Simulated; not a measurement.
# Bi4Pd2O8, PBE: a self-consistent calculation at fixed positions

Program: an electronic-structure code (development build), plane waves with its own PAW datasets. The cell is strained, with displaced atoms. It was generated, and needn't be a real material.

## Input

Lengths are in Å, energies in eV and positions fractional. Keys for the starting density, mixing and convergence are left out.

```yaml
crystal:
  lattice:
    - [-0.011319, -0.038904, 6.093304]
    - [4.223953, -4.126602, 3.066779]
    - [4.472229, 4.363559, -3.083297]
  atoms:
    - { symbol: Bi, position: [0.313465, 0.861985, 0.501199] }
    - { symbol: Bi, position: [0.168544, 0.500472, 0.848822] }
    - { symbol: Bi, position: [0.671664, 0.146113, 0.499069] }
    - { symbol: Bi, position: [0.812846, 0.495131, 0.127908] }
    - { symbol: Pd, position: [0.167779, 0.999337, 0.003781] }
    - { symbol: Pd, position: [0.659871, 0.009331, 0.000929] }
    - { symbol: O, position: [0.254535, 0.108223, 0.313709] }
    - { symbol: O, position: [0.366098, 0.691309, 0.115188] }
    - { symbol: O, position: [0.062301, 0.8869, 0.692693] }
    - { symbol: O, position: [0.931593, 0.313976, 0.891202] }
    - { symbol: O, position: [0.73802, 0.707031, 0.893782] }
    - { symbol: O, position: [0.870926, 0.884009, 0.306973] }
    - { symbol: O, position: [0.564117, 0.301163, 0.113635] }
    - { symbol: O, position: [0.438828, 0.104178, 0.685204] }
kpoints:
  mp_grid: { grid: [4, 3, 3], shift: [0.0, 0.5, 0.5] }
magnetization:
  spin_polarized: false
scf:
  occupations: { method: fermi_dirac }
  lower_state_search: "off"
hamiltonian:
  pseudopotentials: { kind: paw }
  xc: pbe
basis:
  ecutwfc: 420
```

## Result

- Free energy: -68062.1659 eV per cell, -4861.5833 eV per atom (its zero depends on the PAW datasets)
- Energy extrapolated to zero smearing: -68062.1485 eV per cell
- Valence electrons: 144
- k-points at the start of the run: 19
- Spin: not polarised

Electrons near each atom are the smooth valence density's integral over a sphere (radii in Å: Bi 1.40, Pd 1.40, O 0.95). The spheres may overlap, only waves up to 11 Å⁻¹ are summed, and the values aren't ionic charges.

| Atom | Electrons |
|---|---|
| Bi 1 | 12.86 |
| Bi 2 | 12.65 |
| Bi 3 | 12.70 |
| Bi 4 | 12.87 |
| Pd 5 | 17.77 |
| Pd 6 | 17.97 |
| O 7 | 5.67 |
| O 8 | 5.65 |
| O 9 | 5.64 |
| O 10 | 5.71 |
| O 11 | 5.70 |
| O 12 | 5.62 |
| O 13 | 5.70 |
| O 14 | 5.67 |

Long-wave Fourier components of the smooth valence density, as its integral over the cell times exp(-iG·r), in electrons:

| h k l | d, Å | Re | Im |
|---|---|---|---|
| 0 0 1 | 6.228 | 32.1 | 0.26 |
| 0 1 0 | 5.893 | 32.4 | -0.93 |
| 1 0 -1 | 4.996 | -0.52 | 2.01 |
| 1 1 0 | 4.981 | 0.70 | -1.09 |
| 1 1 -1 | 4.971 | -0.01 | 0.19 |
| 1 0 0 | 4.910 | -1.01 | -0.10 |
| 0 1 1 | 4.343 | -9.71 | -1.47 |
| 0 1 -1 | 4.221 | -8.52 | 0.62 |
| 1 0 -2 | 3.329 | -17.4 | -8.29 |
| 1 1 1 | 3.302 | -16.5 | -12.5 |
| 1 1 -2 | 3.293 | 17.1 | 8.81 |
| 1 0 1 | 3.254 | 16.5 | 12.7 |
| 1 2 0 | 3.215 | 16.7 | 10.1 |
| 1 -1 -1 | 3.207 | 15.6 | 11.0 |

This state isn't known to be the ground state.
